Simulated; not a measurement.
# Ge8Tl4, r2SCAN: a self-consistent calculation at fixed positions

Program: an electronic-structure code (development build), plane waves with its own PAW datasets. The cell is a known structure type with other elements put in, at an estimated volume. It was generated, and needn't be a real material.

## Input

Lengths are in Å, energies in eV and positions fractional. Keys for the starting density, mixing and convergence are left out.

```yaml
crystal:
  lattice:
    - [1.952865, 3.382462, 0.0]
    - [-1.952865, 3.382462, 0.0]
    - [0.0, 0.0, 18.171579]
  atoms:
    - { symbol: Ge, position: [0.3333, 0.3334, 0.9757] }
    - { symbol: Ge, position: [0.6666, 0.6667, 0.4757] }
    - { symbol: Ge, position: [0.3333, 0.3334, 0.5243] }
    - { symbol: Ge, position: [0.6667, 0.6667, 0.0243] }
    - { symbol: Ge, position: [0.3333, 0.3334, 0.75] }
    - { symbol: Ge, position: [0.6666, 0.6667, 0.25] }
    - { symbol: Ge, position: [0.0, 0.0, 0.25] }
    - { symbol: Ge, position: [0.0, 0.0, 0.75] }
    - { symbol: Tl, position: [0.3333, 0.3334, 0.13759] }
    - { symbol: Tl, position: [0.6666, 0.6667, 0.63759] }
    - { symbol: Tl, position: [0.3333, 0.3334, 0.36241] }
    - { symbol: Tl, position: [0.6667, 0.6667, 0.86241] }
kpoints:
  mp_grid: { grid: [5, 5, 1], shift: [0.0, 0.0, 0.5] }
magnetization:
  spin_polarized: false
scf:
  occupations: { method: fermi_dirac }
  lower_state_search: "off"
hamiltonian:
  pseudopotentials: { kind: paw }
  xc: r2scan
basis:
  ecutwfc: 500
```

## Result

- Free energy: -80249.6891 eV per cell, -6687.4741 eV per atom (its zero depends on the PAW datasets)
- Energy extrapolated to zero smearing: -80249.6040 eV per cell
- Valence electrons: 164
- k-points at the start of the run: 13
- Spin: not polarised

Electrons near each atom are the smooth valence density's integral over a sphere (radii in Å: Ge 1.40, Tl 1.40). The spheres may overlap, only waves up to 11 Å⁻¹ are summed, and the values aren't ionic charges.

| Atom | Electrons |
|---|---|
| Ge 1 | 13.14 |
| Ge 2 | 13.14 |
| Ge 3 | 13.14 |
| Ge 4 | 13.14 |
| Ge 5 | 13.48 |
| Ge 6 | 13.48 |
| Ge 7 | 13.49 |
| Ge 8 | 13.49 |
| Tl 9 | 11.39 |
| Tl 10 | 11.39 |
| Tl 11 | 11.39 |
| Tl 12 | 11.39 |

Long-wave Fourier components of the smooth valence density, as its integral over the cell times exp(-iG·r), in electrons:

| h k l | d, Å | Re | Im |
|---|---|---|---|
| 0 0 2 | 9.086 | -10.0 | 0.00 |
| 0 0 4 | 4.543 | 48.1 | 0.00 |
| 1 1 0 | 3.382 | -26.0 | 0.01 |
| 0 1 0 | 3.382 | -26.0 | 0.01 |
| 1 0 0 | 3.382 | -26.0 | -0.01 |
| 1 1 1 | 3.325 | -2.95 | 0.00 |
| 1 1 -1 | 3.325 | 2.94 | 0.01 |
| 0 1 1 | 3.325 | 2.94 | 0.00 |
| 0 1 -1 | 3.325 | -2.94 | 0.00 |
| 1 0 1 | 3.325 | 2.95 | 0.01 |
| 1 0 -1 | 3.325 | -2.93 | 0.00 |
| 1 1 2 | 3.170 | -26.8 | 0.00 |
| 1 1 -2 | 3.170 | -26.8 | 0.00 |
| 0 1 2 | 3.170 | -26.8 | 0.00 |

This state isn't known to be the ground state.
